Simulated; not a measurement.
# Rb4Ga4H8, PBE: a self-consistent calculation at fixed positions

Program: an electronic-structure code (development build), plane waves with its own PAW datasets. The cell matches entry 4106786 of the Crystallography Open Database, at 1.011 times its volume per atom.

## Input

Lengths are in Å, energies in eV and positions fractional. Keys for the starting density, mixing and convergence are left out.

```yaml
crystal:
  lattice:
    - [7.480425, 0.0, 0.0]
    - [0.0, 4.499937, 0.0]
    - [0.0, 0.0, 9.580957]
  atoms:
    - { symbol: Rb, position: [0.3828, 0.25, 0.1734] }
    - { symbol: Rb, position: [0.1172, 0.75, 0.6734] }
    - { symbol: Rb, position: [0.8828, 0.25, 0.3266] }
    - { symbol: Rb, position: [0.6172, 0.75, 0.8266] }
    - { symbol: Ga, position: [0.4365, 0.25, 0.5351] }
    - { symbol: Ga, position: [0.0635, 0.75, 0.0351] }
    - { symbol: Ga, position: [0.9365, 0.25, 0.9649] }
    - { symbol: Ga, position: [0.5635, 0.75, 0.4649] }
    - { symbol: H, position: [0.2229, 0.25, 0.4822] }
    - { symbol: H, position: [0.2771, 0.75, 0.9822] }
    - { symbol: H, position: [0.7229, 0.25, 0.0178] }
    - { symbol: H, position: [0.7771, 0.75, 0.5178] }
    - { symbol: H, position: [0.1044, 0.75, 0.2056] }
    - { symbol: H, position: [0.3956, 0.25, 0.7056] }
    - { symbol: H, position: [0.6044, 0.75, 0.2944] }
    - { symbol: H, position: [0.8956, 0.25, 0.7944] }
kpoints:
  mp_grid: { grid: [3, 4, 2], shift: [0.5, 0.5, 0.0] }
magnetization:
  spin_polarized: false
scf:
  occupations: { method: fermi_dirac }
  lower_state_search: "off"
hamiltonian:
  pseudopotentials: { kind: paw }
  xc: pbe
basis:
  ecutwfc: 420
```

## Result

- Free energy: -28332.0443 eV per cell, -1770.7528 eV per atom (its zero depends on the PAW datasets)
- Energy extrapolated to zero smearing: -28332.0443 eV per cell
- Valence electrons: 96
- k-points at the start of the run: 8
- Spin: not polarised

Electrons near each atom are the smooth valence density's integral over a sphere (radii in Å: Rb 1.40, Ga 1.40, H 0.66). The spheres may overlap, only waves up to 11 Å⁻¹ are summed, and the values aren't ionic charges.

| Atom | Electrons |
|---|---|
| Rb 1 | 7.43 |
| Rb 2 | 7.43 |
| Rb 3 | 7.43 |
| Rb 4 | 7.43 |
| Ga 5 | 12.29 |
| Ga 6 | 12.29 |
| Ga 7 | 12.29 |
| Ga 8 | 12.29 |
| H 9 | 0.66 |
| H 10 | 0.66 |
| H 11 | 0.66 |
| H 12 | 0.66 |
| H 13 | 0.66 |
| H 14 | 0.66 |
| H 15 | 0.66 |
| H 16 | 0.66 |

Long-wave Fourier components of the smooth valence density, as its integral over the cell times exp(-iG·r), in electrons:

| h k l | d, Å | Re | Im |
|---|---|---|---|
| 1 0 1 | 5.896 | 32.7 | 0.00 |
| 1 0 -1 | 5.896 | 32.7 | 0.00 |
| 0 0 2 | 4.790 | 26.3 | 0.00 |
| 0 1 1 | 4.073 | -7.92 | 0.00 |
| 0 1 -1 | 4.073 | 7.92 | 0.00 |
| 1 0 2 | 4.034 | -19.7 | 0.00 |
| 1 0 -2 | 4.034 | 19.7 | 0.00 |
| 2 0 0 | 3.740 | 28.0 | 0.00 |
| 1 1 1 | 3.577 | 12.5 | 0.00 |
| 1 1 -1 | 3.577 | 12.5 | 0.00 |
| 1 -1 1 | 3.577 | -12.5 | 0.00 |
| 1 -1 -1 | 3.577 | -12.5 | 0.00 |
| 2 0 1 | 3.484 | 8.08 | 0.00 |
| 2 0 -1 | 3.484 | -8.08 | 0.00 |

This state isn't known to be the ground state.
